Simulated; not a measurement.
# Mn4Bi8Te16S, r2SCAN +U: a self-consistent calculation at fixed positions

Program: an electronic-structure code (development build), plane waves with its own PAW datasets. The cell is a crystal's, with a point defect. It was generated, and needn't be a real material.

## Input

Lengths are in Å, energies in eV and positions fractional. Keys for the starting density, mixing and convergence are left out.

```yaml
crystal:
  lattice:
    - [4.334483, 7.593898, 0.207857]
    - [-4.250413, 7.54536, 0.062241]
    - [0.215092, -2.277861, 13.307381]
  atoms:
    - { symbol: Mn, position: [0.972097, 0.011772, 0.988737] }
    - { symbol: Mn, position: [0.010399, 0.485622, 0.002489] }
    - { symbol: Mn, position: [0.488327, 0.984664, 0.001287] }
    - { symbol: Mn, position: [0.499697, 0.491927, 0.999263] }
    - { symbol: Bi, position: [0.18955, 0.231961, 0.260515] }
    - { symbol: Bi, position: [0.236662, 0.70271, 0.276224] }
    - { symbol: Bi, position: [0.701774, 0.230747, 0.269642] }
    - { symbol: Bi, position: [0.687417, 0.722099, 0.278976] }
    - { symbol: Bi, position: [0.267503, 0.30131, 0.724496] }
    - { symbol: Bi, position: [0.26471, 0.809939, 0.738176] }
    - { symbol: Bi, position: [0.784939, 0.266837, 0.728401] }
    - { symbol: Bi, position: [0.771561, 0.794663, 0.72596] }
    - { symbol: Te, position: [0.098728, 0.04552, 0.406334] }
    - { symbol: Te, position: [0.063664, 0.572406, 0.402695] }
    - { symbol: Te, position: [0.547142, 0.093643, 0.397186] }
    - { symbol: Te, position: [0.555647, 0.543917, 0.395224] }
    - { symbol: Te, position: [0.443162, 0.427518, 0.602303] }
    - { symbol: Te, position: [0.408614, 0.96652, 0.608247] }
    - { symbol: Te, position: [0.906464, 0.459319, 0.589699] }
    - { symbol: Te, position: [0.924713, 0.93392, 0.613839] }
    - { symbol: Te, position: [0.117493, 0.146915, 0.875224] }
    - { symbol: Te, position: [0.157979, 0.652357, 0.865595] }
    - { symbol: Te, position: [0.616578, 0.166898, 0.888409] }
    - { symbol: Te, position: [0.662287, 0.616117, 0.877476] }
    - { symbol: Te, position: [0.333234, 0.36568, 0.110353] }
    - { symbol: Te, position: [0.361368, 0.863681, 0.126607] }
    - { symbol: Te, position: [0.840727, 0.33733, 0.121523] }
    - { symbol: Te, position: [0.883228, 0.842873, 0.128082] }
    - { symbol: S, position: [0.140273, 0.078962, 0.64964] }
kpoints:
  mp_grid: { grid: [3, 3, 2], shift: [0.5, 0.5, 0.0] }
magnetization:
  spin_polarized: false
scf:
  occupations: { method: gaussian, width: 0.0186 }
  lower_state_search: "off"
hamiltonian:
  pseudopotentials: { kind: paw }
  xc: r2scan
  hubbard:
    projectors: all-electron-ortho-atomic
    sites: [{ species: Mn, l: d, u_eff: 5.97 }]
total_charge: -1
basis:
  ecutwfc: 500
```

## Result

- Free energy: -227694.8003 eV per cell, -7851.5448 eV per atom (its zero depends on the PAW datasets)
- Energy extrapolated to zero smearing: -227694.7987 eV per cell
- Valence electrons: 443
- k-points at the start of the run: 10
- Spin: not polarised

Electrons near each atom are the smooth valence density's integral over a sphere (radii in Å: Mn 1.40, Bi 1.40, Te 1.40, S 1.32). The spheres may overlap, only waves up to 11 Å⁻¹ are summed, and the values aren't ionic charges.

| Atom | Electrons |
|---|---|
| Mn 1 | 14.06 |
| Mn 2 | 14.01 |
| Mn 3 | 14.00 |
| Mn 4 | 14.10 |
| Bi 5 | 12.68 |
| Bi 6 | 12.76 |
| Bi 7 | 12.77 |
| Bi 8 | 12.68 |
| Bi 9 | 12.78 |
| Bi 10 | 12.89 |
| Bi 11 | 12.79 |
| Bi 12 | 12.75 |
| Te 13 | 14.09 |
| Te 14 | 14.08 |
| Te 15 | 14.09 |
| Te 16 | 14.22 |
| Te 17 | 14.09 |
| Te 18 | 14.43 |
| Te 19 | 14.07 |
| Te 20 | 14.23 |
| Te 21 | 14.20 |
| Te 22 | 14.17 |
| Te 23 | 14.14 |
| Te 24 | 14.13 |
| Te 25 | 14.15 |
| Te 26 | 14.16 |
| Te 27 | 14.17 |
| Te 28 | 14.10 |
| S 29 | 5.88 |

Eigenvalues of the Hubbard occupation matrices (for one spin):

- Mn 1 3d: 0.04 0.06 0.95 0.97 0.98
- Mn 2 3d: 0.03 0.05 0.95 0.97 0.98
- Mn 3 3d: 0.03 0.05 0.96 0.97 0.98
- Mn 4 3d: 0.04 0.06 0.96 0.97 0.97

Long-wave Fourier components of the smooth valence density, as its integral over the cell times exp(-iG·r), in electrons:

| h k l | d, Å | Re | Im |
|---|---|---|---|
| 0 0 1 | 13.340 | 29.7 | 7.01 |
| 1 0 0 | 7.498 | 1.34 | -9.15 |
| 1 1 0 | 7.483 | 10.4 | -5.28 |
| 0 1 0 | 7.392 | 0.91 | -11.1 |
| 1 1 -1 | 6.994 | 2.50 | -1.26 |
| 0 1 -1 | 6.771 | -5.01 | -11.9 |
| 0 0 2 | 6.670 | -8.89 | -3.51 |
| 1 0 -1 | 6.669 | -0.28 | -5.41 |
| 1 0 1 | 6.410 | 0.20 | 12.3 |
| 0 1 1 | 6.198 | 0.02 | 6.94 |
| 1 1 1 | 6.142 | 4.85 | 2.75 |
| 1 1 -2 | 5.402 | -2.30 | -5.89 |
| 0 1 -2 | 5.230 | -2.27 | 1.88 |
| 1 0 -2 | 5.102 | -1.58 | 9.40 |

A later search on this cell and these settings reached a state 8.1 meV per atom lower, so the state above isn't the ground state.
